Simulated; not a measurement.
# WOCl3, r2SCAN: a self-consistent calculation at fixed positions

Program: an electronic-structure code (development build), plane waves with its own PAW datasets. The cell is a crystal's, with a point defect. It was generated, and needn't be a real material.

## Input

Lengths are in Å, energies in eV and positions fractional. Keys for the starting density, mixing and convergence are left out.

```yaml
crystal:
  lattice:
    - [0.040979, 0.00874, 3.878503]
    - [4.118537, -4.055666, 1.973468]
    - [4.134197, 4.112305, -1.886483]
  atoms:
    - { symbol: W, position: [0.002656, 0.996793, 0.011034] }
    - { symbol: O, position: [0.543554, 0.011251, 0.999604] }
    - { symbol: Cl, position: [0.355669, 0.796095, 0.325739] }
    - { symbol: Cl, position: [0.151981, 0.652858, 0.796413] }
    - { symbol: Cl, position: [0.986408, 0.334241, 0.179897] }
kpoints:
  mp_grid: { grid: [5, 3, 3], shift: [0.5, 0.0, 0.0] }
magnetization:
  spin_polarized: false
scf:
  occupations: { method: fermi_dirac }
  lower_state_search: "off"
hamiltonian:
  pseudopotentials: { kind: paw }
  xc: r2scan
basis:
  ecutwfc: 500
```

## Result

- Free energy: -14219.4056 eV per cell, -2843.8811 eV per atom (its zero depends on the PAW datasets)
- Energy extrapolated to zero smearing: -14219.3239 eV per cell
- Valence electrons: 41
- k-points at the start of the run: 23
- Spin: not polarised

Electrons near each atom are the smooth valence density's integral over a sphere (radii in Å: W 1.40, O 0.95, Cl 1.28). The spheres may overlap, only waves up to 11 Å⁻¹ are summed, and the values aren't ionic charges.

| Atom | Electrons |
|---|---|
| W 1 | 13.07 |
| O 2 | 5.84 |
| Cl 3 | 6.30 |
| Cl 4 | 6.23 |
| Cl 5 | 6.31 |

Long-wave Fourier components of the smooth valence density, as the integral over the cell of the density times exp(-iG·r), in electrons:

| h k l | d, Å | Re | Im |
|---|---|---|---|
| 0 0 1 | 5.848 | 18.4 | -5.70 |
| 0 1 0 | 5.768 | 12.1 | 5.25 |
| 0 1 1 | 4.125 | 8.38 | -5.36 |
| 0 1 -1 | 4.088 | 15.5 | -0.45 |
| 1 1 0 | 3.538 | 5.92 | -1.60 |
| 1 0 0 | 3.510 | 7.75 | -5.31 |
| 1 1 -1 | 3.498 | 12.5 | 2.62 |
| 1 0 -1 | 3.481 | 6.56 | 1.62 |
| 0 0 2 | 2.924 | 4.44 | 0.95 |
| 0 2 0 | 2.884 | 5.57 | 1.37 |
| 1 1 1 | 2.707 | -5.72 | 2.13 |
| 1 0 1 | 2.688 | 5.34 | 1.59 |
| 1 2 0 | 2.685 | 0.71 | 4.46 |
| 1 2 -1 | 2.663 | -3.76 | 6.34 |

This state isn't known to be the ground state.
